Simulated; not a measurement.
# Sm2Ni2Al8, a composed functional: a self-consistent calculation at fixed positions

Program: an electronic-structure code (development build), plane waves with its own PAW datasets. The cell matches entry 8100093 of the Crystallography Open Database, at 0.999 times its volume per atom.

## Input

Lengths are in Å, energies in eV and positions fractional. Keys for the starting density, mixing and convergence are left out.

```yaml
crystal:
  lattice:
    - [4.093939, 0.0, 0.0]
    - [2.04697, -7.789362, 0.0]
    - [0.0, 0.0, -6.608611]
  atoms:
    - { symbol: Sm, position: [0.38404, 0.23192, 0.75] }
    - { symbol: Sm, position: [0.61596, 0.76808, 0.25] }
    - { symbol: Ni, position: [0.72547, 0.54906, 0.75] }
    - { symbol: Ni, position: [0.27453, 0.45094, 0.25] }
    - { symbol: Al, position: [0.19004, 0.61992, 0.9473] }
    - { symbol: Al, position: [0.80996, 0.38008, 0.4473] }
    - { symbol: Al, position: [0.80996, 0.38008, 0.0527] }
    - { symbol: Al, position: [0.19004, 0.61992, 0.5527] }
    - { symbol: Al, position: [0.578, 0.844, 0.75] }
    - { symbol: Al, position: [0.422, 0.156, 0.25] }
    - { symbol: Al, position: [0.0, 0.0, 0.0] }
    - { symbol: Al, position: [0.0, 0.0, 0.5] }
kpoints:
  mp_grid: { grid: [5, 3, 3], shift: [0.0, 0.5, 0.0] }
magnetization:
  spin_polarized: false
scf:
  occupations: { method: fermi_dirac }
  lower_state_search: "off"
hamiltonian:
  pseudopotentials: { kind: paw }
  xc:
    exchange: { pbe: { weight: 1.0, kappa: 0.451, mu: 0.2165 } }
    correlation: lda
basis:
  ecutwfc: 420
```

## Result

- Free energy: -32688.5715 eV per cell, -2724.0476 eV per atom (its zero depends on the PAW datasets)
- Energy extrapolated to zero smearing: -32687.9831 eV per cell
- Valence electrons: 92
- k-points at the start of the run: 16
- Spin: not polarised

Electrons near each atom are the smooth valence density's integral over a sphere (radii in Å: Sm 1.40, Ni 1.38, Al 1.40). The spheres may overlap, only waves up to 11 Å⁻¹ are summed, and the values aren't ionic charges.

| Atom | Electrons |
|---|---|
| Sm 1 | 13.83 |
| Sm 2 | 13.83 |
| Ni 3 | 18.09 |
| Ni 4 | 18.09 |
| Al 5 | 2.35 |
| Al 6 | 2.35 |
| Al 7 | 2.35 |
| Al 8 | 2.35 |
| Al 9 | 2.20 |
| Al 10 | 2.20 |
| Al 11 | 2.03 |
| Al 12 | 2.03 |

Long-wave Fourier components of the smooth valence density, as its integral over the cell times exp(-iG·r), in electrons:

| h k l | d, Å | Re | Im |
|---|---|---|---|
| 0 1 0 | 7.789 | -29.1 | 0.00 |
| 0 1 1 | 5.039 | 10.6 | 0.00 |
| 0 1 -1 | 5.039 | -10.6 | 0.00 |
| 1 0 0 | 3.959 | -18.9 | 0.00 |
| 1 1 0 | 3.959 | -18.9 | 0.00 |
| 0 2 0 | 3.895 | 5.63 | 0.00 |
| 1 0 1 | 3.397 | -15.5 | 0.00 |
| 1 0 -1 | 3.397 | 15.5 | 0.00 |
| 1 1 1 | 3.397 | 15.5 | 0.00 |
| 1 1 -1 | 3.397 | -15.5 | 0.00 |
| 0 2 1 | 3.355 | 20.6 | 0.00 |
| 0 2 -1 | 3.355 | -20.6 | 0.00 |
| 0 0 2 | 3.304 | -45.2 | 0.00 |
| 1 2 0 | 3.215 | 21.9 | 0.00 |

This state isn't known to be the ground state.
